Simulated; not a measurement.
# B3N9Li3, PBE: a self-consistent calculation at fixed positions

Program: an electronic-structure code (development build), plane waves with its own PAW datasets. The cell is a known structure type with other elements put in, then strained and with its atoms displaced. It was generated, and needn't be a real material.

## Input

Lengths are in Å, energies in eV and positions fractional. Keys for the starting density, mixing and convergence are left out.

```yaml
crystal:
  lattice:
    - [4.161606, 7.152775, 0.031331]
    - [-4.19935, 7.174566, -0.006771]
    - [0.011419, 0.00425, 2.509136]
  atoms:
    - { symbol: B, position: [0.00134, 0.04412, 0.538779] }
    - { symbol: B, position: [0.340287, 0.342081, 0.001534] }
    - { symbol: B, position: [0.705768, 0.651904, 0.996361] }
    - { symbol: "N", position: [0.487606, 0.342832, 0.526606] }
    - { symbol: "N", position: [0.301755, 0.155702, 0.561616] }
    - { symbol: "N", position: [0.173169, 0.49451, 0.506013] }
    - { symbol: "N", position: [0.869907, 0.714662, 0.532979] }
    - { symbol: "N", position: [0.470858, 0.838015, 0.468796] }
    - { symbol: "N", position: [0.67846, 0.484321, 0.518382] }
    - { symbol: Li, position: [0.301996, 0.687971, 0.933213] }
    - { symbol: Li, position: [0.648672, 0.990583, 0.008577] }
    - { symbol: Li, position: [0.010603, 0.319383, 0.095636] }
    - { symbol: "N", position: [0.815248, 0.156096, 0.951012] }
    - { symbol: "N", position: [0.172764, 0.998863, 0.005524] }
    - { symbol: "N", position: [0.007795, 0.824299, 0.971165] }
kpoints:
  mp_grid: { grid: [3, 3, 7], shift: [0.5, 0.5, 0.5] }
magnetization:
  spin_polarized: false
scf:
  occupations: { method: fermi_dirac }
  lower_state_search: "off"
hamiltonian:
  pseudopotentials: { kind: paw }
  xc: pbe
basis:
  ecutwfc: 420
```

## Result

- Free energy: -4510.9820 eV per cell, -300.7321 eV per atom (its zero depends on the PAW datasets)
- Energy extrapolated to zero smearing: -4510.8530 eV per cell
- Valence electrons: 63
- k-points at the start of the run: 32
- Spin: not polarised

Electrons near each atom are the smooth valence density's integral over a sphere (radii in Å: B 1.15, N 1.02, Li 1.40). The spheres may overlap, only waves up to 11 Å⁻¹ are summed, and the values aren't ionic charges.

| Atom | Electrons |
|---|---|
| B 1 | 2.89 |
| B 2 | 2.92 |
| B 3 | 2.30 |
| N 4 | 4.53 |
| N 5 | 4.29 |
| N 6 | 4.46 |
| N 7 | 4.33 |
| N 8 | 4.25 |
| N 9 | 4.33 |
| Li 10 | 2.68 |
| Li 11 | 2.55 |
| Li 12 | 2.62 |
| N 13 | 4.46 |
| N 14 | 4.54 |
| N 15 | 4.28 |

Long-wave Fourier components of the smooth valence density, as its integral over the cell times exp(-iG·r), in electrons:

| h k l | d, Å | Re | Im |
|---|---|---|---|
| 0 1 0 | 7.238 | 1.62 | -0.12 |
| 1 0 0 | 7.205 | 1.95 | -2.51 |
| 1 1 0 | 7.164 | 0.80 | 1.21 |
| 1 -1 0 | 4.180 | 7.14 | -5.68 |
| 1 2 0 | 4.156 | 3.73 | -7.56 |
| 2 1 0 | 4.138 | 3.55 | 6.45 |
| 0 2 0 | 3.619 | -0.97 | 1.84 |
| 2 0 0 | 3.602 | -2.14 | 0.68 |
| 2 2 0 | 3.582 | -3.26 | -1.39 |
| 1 -2 0 | 2.738 | -2.00 | 2.02 |
| 2 -1 0 | 2.733 | 1.56 | -0.82 |
| 1 3 0 | 2.727 | 0.28 | -2.79 |
| 2 3 0 | 2.715 | 5.89 | 0.27 |
| 3 1 0 | 2.713 | -1.67 | 0.82 |

This state isn't known to be the ground state.
